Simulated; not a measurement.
# Ni2Hg2, r2SCAN +U: a self-consistent calculation at fixed positions

Program: an electronic-structure code (development build), plane waves with its own PAW datasets. The cell is strained, with displaced atoms. It was generated, and needn't be a real material.

## Input

Lengths are in Å, energies in eV and positions fractional. Keys for the starting density, mixing and convergence are left out.

```yaml
crystal:
  lattice:
    - [2.950494, 0.064458, -3.213009]
    - [0.046448, 3.000634, -0.017121]
    - [2.865496, 0.028438, 3.132207]
  atoms:
    - { symbol: Ni, position: [0.041251, 0.50049, 0.474322] }
    - { symbol: Ni, position: [0.517528, 0.508554, 0.016113] }
    - { symbol: Hg, position: [0.009018, 0.082251, 0.002907] }
    - { symbol: Hg, position: [0.520271, 0.030753, 0.42851] }
kpoints:
  mp_grid: { grid: [4, 6, 4], shift: [0.0, 0.0, 0.5] }
magnetization:
  spin_polarized: false
scf:
  occupations: { method: fermi_dirac }
  lower_state_search: "off"
hamiltonian:
  pseudopotentials: { kind: paw }
  xc: r2scan
  hubbard: { projectors: atomic, sites: [{ species: Ni, l: d, u_eff: 4.14 }] }
basis:
  ecutwfc: 500
```

## Result

- Free energy: -39341.0924 eV per cell, -9835.2731 eV per atom (its zero depends on the PAW datasets)
- Energy extrapolated to zero smearing: -39341.0676 eV per cell
- Valence electrons: 76
- k-points at the start of the run: 48
- Spin: not polarised

Electrons near each atom are the smooth valence density's integral over a sphere (radii in Å: Ni 1.38, Hg 1.40). The spheres may overlap, only waves up to 11 Å⁻¹ are summed, and the values aren't ionic charges.

| Atom | Electrons |
|---|---|
| Ni 1 | 17.95 |
| Ni 2 | 18.16 |
| Hg 3 | 18.98 |
| Hg 4 | 19.05 |

Eigenvalues of the Hubbard occupation matrices (for one spin):

- Ni 1 3d: 0.92 0.93 0.93 0.94 0.95
- Ni 2 3d: 0.92 0.93 0.93 0.94 0.95

Long-wave Fourier components of the smooth valence density, as its integral over the cell times exp(-iG·r), in electrons:

| h k l | d, Å | Re | Im |
|---|---|---|---|
| 1 0 0 | 4.344 | -0.33 | -1.19 |
| 0 0 1 | 4.229 | 1.66 | -11.1 |
| 1 0 -1 | 3.172 | -2.99 | -1.74 |
| 0 1 0 | 2.999 | -4.36 | -7.83 |
| 1 0 1 | 2.906 | -3.05 | 7.13 |
| 1 1 0 | 2.504 | -0.88 | -1.20 |
| 0 1 1 | 2.465 | -1.12 | -3.99 |
| 1 -1 0 | 2.434 | -0.65 | 6.24 |
| 0 1 -1 | 2.429 | 0.63 | -1.39 |
| 1 1 -1 | 2.191 | 35.6 | -16.2 |
| 2 0 0 | 2.172 | 38.0 | -11.3 |
| 1 -1 -1 | 2.168 | 37.4 | -3.32 |
| 1 1 1 | 2.120 | 37.2 | -7.66 |
| 0 0 2 | 2.114 | 35.0 | 7.56 |

This state isn't known to be the ground state.
